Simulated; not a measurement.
# TeK2Cl6Pd, a composed functional: a self-consistent calculation at fixed positions

Program: an electronic-structure code (development build), plane waves with its own PAW datasets. The cell is a crystal's, with a point defect. It was generated, and needn't be a real material.

## Input

Lengths are in Å, energies in eV and positions fractional. Keys for the starting density, mixing and convergence are left out.

```yaml
crystal:
  lattice:
    - [0.026413, 7.31584, 0.159843]
    - [7.411668, 0.026413, 0.21229]
    - [3.568928, 3.5581, -4.754623]
  atoms:
    - { symbol: Te, position: [0.007768, 0.006418, 0.001404] }
    - { symbol: K, position: [0.24286, 0.74227, 0.51013] }
    - { symbol: K, position: [0.752443, 0.232321, 0.510301] }
    - { symbol: Cl, position: [0.245985, 0.241256, 0.500444] }
    - { symbol: Cl, position: [0.744674, 0.725227, 0.520723] }
    - { symbol: Cl, position: [0.256322, 0.249625, 0.993099] }
    - { symbol: Cl, position: [0.26557, 0.752638, 0.005525] }
    - { symbol: Cl, position: [0.750265, 0.748825, 0.998502] }
    - { symbol: Cl, position: [0.754048, 0.257063, 0.995906] }
    - { symbol: Pd, position: [0.479011, 0.478459, 0.967416] }
kpoints:
  mp_grid: { grid: [3, 3, 4], shift: [0.5, 0.5, 0.0] }
magnetization:
  spin_polarized: false
scf:
  occupations: { method: gaussian, width: 0.282 }
  lower_state_search: "off"
hamiltonian:
  pseudopotentials: { kind: paw }
  xc:
    exchange: { pbe: { weight: 1.0, kappa: 0.895, mu: 0.2739 } }
    correlation: pbe
basis:
  ecutwfc: 420
```

## Result

- Free energy: -23708.9371 eV per cell, -2370.8937 eV per atom (its zero depends on the PAW datasets)
- Energy extrapolated to zero smearing: -23708.9094 eV per cell
- Valence electrons: 94
- k-points at the start of the run: 19
- Spin: not polarised

Electrons near each atom are the smooth valence density's integral over a sphere (radii in Å: Te 1.40, K 1.40, Cl 1.28, Pd 1.40). The spheres may overlap, only waves up to 11 Å⁻¹ are summed, and the values aren't ionic charges.

| Atom | Electrons |
|---|---|
| Te 1 | 13.94 |
| K 2 | 7.77 |
| K 3 | 7.77 |
| Cl 4 | 6.26 |
| Cl 5 | 6.35 |
| Cl 6 | 6.37 |
| Cl 7 | 6.22 |
| Cl 8 | 6.19 |
| Cl 9 | 6.22 |
| Pd 10 | 17.39 |

Long-wave Fourier components of the smooth valence density, as its integral over the cell times exp(-iG·r), in electrons:

| h k l | d, Å | Re | Im |
|---|---|---|---|
| 0 1 0 | 6.094 | -2.67 | -2.62 |
| 1 0 0 | 6.002 | -2.61 | -2.63 |
| 0 1 1 | 5.760 | -1.84 | -5.86 |
| 1 0 1 | 5.752 | -3.58 | -5.83 |
| 1 1 1 | 5.215 | 23.6 | 4.86 |
| 1 -1 0 | 5.188 | 25.4 | -0.04 |
| 0 0 1 | 4.931 | 24.7 | 4.81 |
| 1 1 0 | 3.721 | 26.5 | 1.82 |
| 0 2 1 | 3.701 | 25.2 | 7.85 |
| 2 0 1 | 3.655 | 25.2 | 5.66 |
| 1 -1 1 | 3.591 | 26.3 | 2.51 |
| 1 -1 -1 | 3.557 | 26.1 | -2.84 |
| 1 1 2 | 3.459 | 23.0 | 5.41 |
| 1 2 1 | 3.208 | -0.68 | -8.51 |

This state isn't known to be the ground state.
